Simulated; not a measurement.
# Au4Si4Ho2, PBE: a self-consistent calculation at fixed positions

Program: an electronic-structure code (development build), plane waves with its own PAW datasets. The cell is a crystal's, with a point defect. It was generated, and needn't be a real material.

## Input

Lengths are in Å, energies in eV and positions fractional. Keys for the starting density, mixing and convergence are left out.

```yaml
crystal:
  lattice:
    - [-2.166105, 6.35252, 5.071629]
    - [4.29003, 0.004609, -0.023571]
    - [2.175323, 2.086072, -5.028063]
  atoms:
    - { symbol: Au, position: [0.376021, 0.226071, 0.872803] }
    - { symbol: Au, position: [0.887739, 0.251859, 0.379302] }
    - { symbol: Au, position: [0.110209, 0.778695, 0.622546] }
    - { symbol: Si, position: [0.628535, 0.734047, 0.138988] }
    - { symbol: Si, position: [0.19145, 0.345085, 0.430234] }
    - { symbol: Si, position: [0.692588, 0.381452, 0.886241] }
    - { symbol: Au, position: [0.29957, 0.612871, 0.075576] }
    - { symbol: Si, position: [0.812843, 0.617296, 0.580412] }
    - { symbol: Ho, position: [0.990361, 0.010393, 0.986392] }
    - { symbol: Ho, position: [0.506639, 0.033596, 0.487149] }
kpoints:
  mp_grid: { grid: [3, 5, 4], shift: [0.5, 0.0, 0.0] }
magnetization:
  spin_polarized: false
scf:
  occupations: { method: fermi_dirac }
  lower_state_search: "off"
hamiltonian:
  pseudopotentials: { kind: paw }
  xc: pbe
basis:
  ecutwfc: 420
```

## Result

- Free energy: -77777.5065 eV per cell, -7777.7507 eV per atom (its zero depends on the PAW datasets)
- Energy extrapolated to zero smearing: -77776.8071 eV per cell
- Valence electrons: 134
- k-points at the start of the run: 31
- Spin: not polarised

Electrons near each atom are the smooth valence density's integral over a sphere (radii in Å: Au 1.40, Si 1.40, Ho 1.40). The spheres may overlap, only waves up to 11 Å⁻¹ are summed, and the values aren't ionic charges.

| Atom | Electrons |
|---|---|
| Au 1 | 18.15 |
| Au 2 | 18.10 |
| Au 3 | 18.25 |
| Si 4 | 3.28 |
| Si 5 | 3.91 |
| Si 6 | 3.58 |
| Au 7 | 18.30 |
| Si 8 | 3.90 |
| Ho 9 | 18.94 |
| Ho 10 | 18.93 |

Long-wave Fourier components of the smooth valence density, as its integral over the cell times exp(-iG·r), in electrons:

| h k l | d, Å | Re | Im |
|---|---|---|---|
| 1 0 0 | 7.810 | 8.00 | -21.5 |
| 0 0 1 | 5.222 | 1.29 | 4.28 |
| 1 0 -1 | 5.027 | -11.0 | -16.0 |
| 1 -1 -1 | 3.962 | 9.39 | -1.92 |
| 0 1 0 | 3.930 | 20.9 | -9.14 |
| 2 0 0 | 3.905 | 20.7 | 20.0 |
| 1 0 1 | 3.876 | 14.1 | -18.2 |
| 0 1 1 | 3.764 | -12.5 | 8.74 |
| 1 -1 0 | 3.743 | -10.6 | -1.56 |
| 2 0 -1 | 3.645 | -22.4 | 12.9 |
| 2 -1 -1 | 3.340 | 14.3 | 17.9 |
| 1 1 0 | 3.316 | 16.7 | 14.3 |
| 1 1 1 | 3.011 | 5.76 | 0.49 |
| 2 -1 0 | 3.005 | 6.50 | 4.52 |

This state isn't known to be the ground state.
